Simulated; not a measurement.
# N8Bi4, a composed functional: a self-consistent calculation at fixed positions

Program: an electronic-structure code (development build), plane waves with its own PAW datasets. The cell is a slab in vacuum. It was generated, and needn't be a real material.

## Input

Lengths are in Å, energies in eV and positions fractional. Keys for the starting density, mixing and convergence are left out.

```yaml
crystal:
  lattice:
    - [6.771462, 0.0, 0.0]
    - [-1.416191, -4.191322, 0.0]
    - [0.0, 0.0, 17.340916]
  atoms:
    - { symbol: "N", position: [0.038709, 0.892193, 0.050197] }
    - { symbol: "N", position: [0.398753, 0.574451, 0.214192] }
    - { symbol: "N", position: [0.740834, 0.737844, 0.142075] }
    - { symbol: "N", position: [0.090454, 0.409291, 0.331751] }
    - { symbol: "N", position: [0.005582, 0.355404, 0.157441] }
    - { symbol: "N", position: [0.356602, 0.060146, 0.340483] }
    - { symbol: "N", position: [0.501307, 0.121058, 0.113976] }
    - { symbol: "N", position: [0.807166, 0.716547, 0.310686] }
    - { symbol: Bi, position: [0.312308, 0.541094, 0.058173] }
    - { symbol: Bi, position: [0.672346, 0.220605, 0.260376] }
    - { symbol: Bi, position: [0.797919, 0.238197, 0.035069] }
    - { symbol: Bi, position: [0.127932, 0.953412, 0.210355] }
kpoints:
  mp_grid: { grid: [3, 4, 1], shift: [0.0, 0.5, 0.0] }
magnetization:
  spin_polarized: false
scf:
  occupations: { method: fermi_dirac, width: 0.0314 }
  lower_state_search: "off"
hamiltonian:
  pseudopotentials: { kind: paw }
  xc: { exchange: { rpw86: 0.77, pbe: 0.23 }, correlation: vwn5 }
basis:
  ecutwfc: 420
```

## Result

- Free energy: -53371.1862 eV per cell, -4447.5988 eV per atom (its zero depends on the PAW datasets)
- Energy extrapolated to zero smearing: -53371.1562 eV per cell
- Valence electrons: 100
- k-points at the start of the run: 6
- Spin: not polarised

Electrons near each atom are the smooth valence density's integral over a sphere (radii in Å: N 1.02, Bi 1.40). The spheres may overlap, only waves up to 11 Å⁻¹ are summed, and the values aren't ionic charges.

| Atom | Electrons |
|---|---|
| N 1 | 4.42 |
| N 2 | 4.31 |
| N 3 | 4.29 |
| N 4 | 4.12 |
| N 5 | 4.55 |
| N 6 | 4.23 |
| N 7 | 4.49 |
| N 8 | 4.39 |
| Bi 9 | 12.55 |
| Bi 10 | 12.55 |
| Bi 11 | 12.61 |
| Bi 12 | 12.52 |

Long-wave Fourier components of the smooth valence density, as its integral over the cell times exp(-iG·r), in electrons:

| h k l | d, Å | Re | Im |
|---|---|---|---|
| 0 0 1 | 17.341 | 38.8 | -67.9 |
| 0 0 2 | 8.671 | -13.5 | -26.6 |
| 1 0 0 | 6.415 | 5.04 | 1.21 |
| 1 0 1 | 6.017 | 3.11 | -1.83 |
| 1 0 -1 | 6.017 | 3.07 | 3.12 |
| 0 0 3 | 5.780 | 11.1 | -3.15 |
| 1 0 2 | 5.157 | -2.23 | -2.18 |
| 1 0 -2 | 5.157 | 3.71 | 1.15 |
| 0 0 4 | 4.335 | 12.5 | -20.4 |
| 1 0 3 | 4.294 | -5.17 | 6.12 |
| 1 0 -3 | 4.294 | 4.96 | 5.65 |
| 0 1 0 | 4.191 | 1.85 | -11.9 |
| 1 -1 0 | 4.173 | -9.69 | 0.04 |
| 0 1 1 | 4.074 | -9.79 | -8.68 |

This state isn't known to be the ground state.
